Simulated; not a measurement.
# F4AuNa2, r2SCAN: a self-consistent calculation at fixed positions

Program: an electronic-structure code (development build), plane waves with its own PAW datasets. The system is an isolated atom, molecule or cluster in a periodic box.

## Input

Lengths are in Å, energies in eV and positions fractional. Keys for the starting density, mixing and convergence are left out.

```yaml
crystal:
  lattice:
    - [15.376049, 0.0, 0.0]
    - [0.0, 15.45006, 0.0]
    - [0.0, 0.0, 15.71534]
  atoms:
    - { symbol: F, position: [0.476697707, 0.568135965, 0.48328424] }
    - { symbol: Au, position: [0.4272474, 0.473891836, 0.547173821] }
    - { symbol: F, position: [0.382473535, 0.546756399, 0.635789548] }
    - { symbol: F, position: [0.465274238, 0.397206272, 0.453557853] }
    - { symbol: F, position: [0.372247177, 0.370464005, 0.605144804] }
    - { symbol: Na, position: [0.627752823, 0.602593281, 0.483834793] }
    - { symbol: Na, position: [0.404183675, 0.629535995, 0.364210452] }
kpoints:
  mp_grid: { grid: [1, 1, 1], shift: [0.0, 0.0, 0.0] }
magnetization:
  spin_polarized: false
scf:
  occupations: { method: methfessel_paxton, width: 0.0158 }
  lower_state_search: "off"
hamiltonian:
  pseudopotentials: { kind: paw }
  xc: r2scan
basis:
  ecutwfc: 500
```

## Result

- Free energy: -19375.6761 eV per cell, -2767.9537 eV per atom (its zero depends on the PAW datasets)
- Energy extrapolated to zero smearing: -19375.6750 eV per cell
- Valence electrons: 65
- k-points at the start of the run: 1
- Spin: not polarised

Electrons near each atom are the smooth valence density's integral over a sphere (radii in Å: F 0.96, Au 1.40, Na 1.40). The spheres may overlap, only waves up to 11 Å⁻¹ are summed, and the values aren't ionic charges.

| Atom | Electrons |
|---|---|
| F 1 | 6.76 |
| Au 2 | 18.17 |
| F 3 | 6.71 |
| F 4 | 6.68 |
| F 5 | 6.65 |
| Na 6 | 8.10 |
| Na 7 | 8.10 |

Long-wave Fourier components of the smooth valence density, as its integral over the cell times exp(-iG·r), in electrons:

| h k l | d, Å | Re | Im |
|---|---|---|---|
| 0 0 1 | 15.715 | -56.0 | 5.16 |
| 0 1 0 | 15.450 | -54.7 | 3.67 |
| 1 0 0 | 15.376 | -53.8 | -19.4 |
| 0 1 1 | 11.017 | 54.1 | -8.25 |
| 0 1 -1 | 11.017 | 40.8 | 3.82 |
| 1 0 1 | 10.991 | 52.5 | 11.3 |
| 1 0 -1 | 10.991 | 41.0 | 17.6 |
| 1 1 0 | 10.899 | 41.2 | 14.0 |
| 1 -1 0 | 10.899 | 50.0 | 19.1 |
| 1 1 1 | 8.956 | -45.5 | -10.6 |
| 1 1 -1 | 8.956 | -24.4 | -11.9 |
| 1 -1 1 | 8.956 | -45.5 | -6.28 |
| 1 -1 -1 | 8.956 | -44.5 | -21.5 |
| 0 0 2 | 7.858 | 34.5 | -8.24 |

This state isn't known to be the ground state.
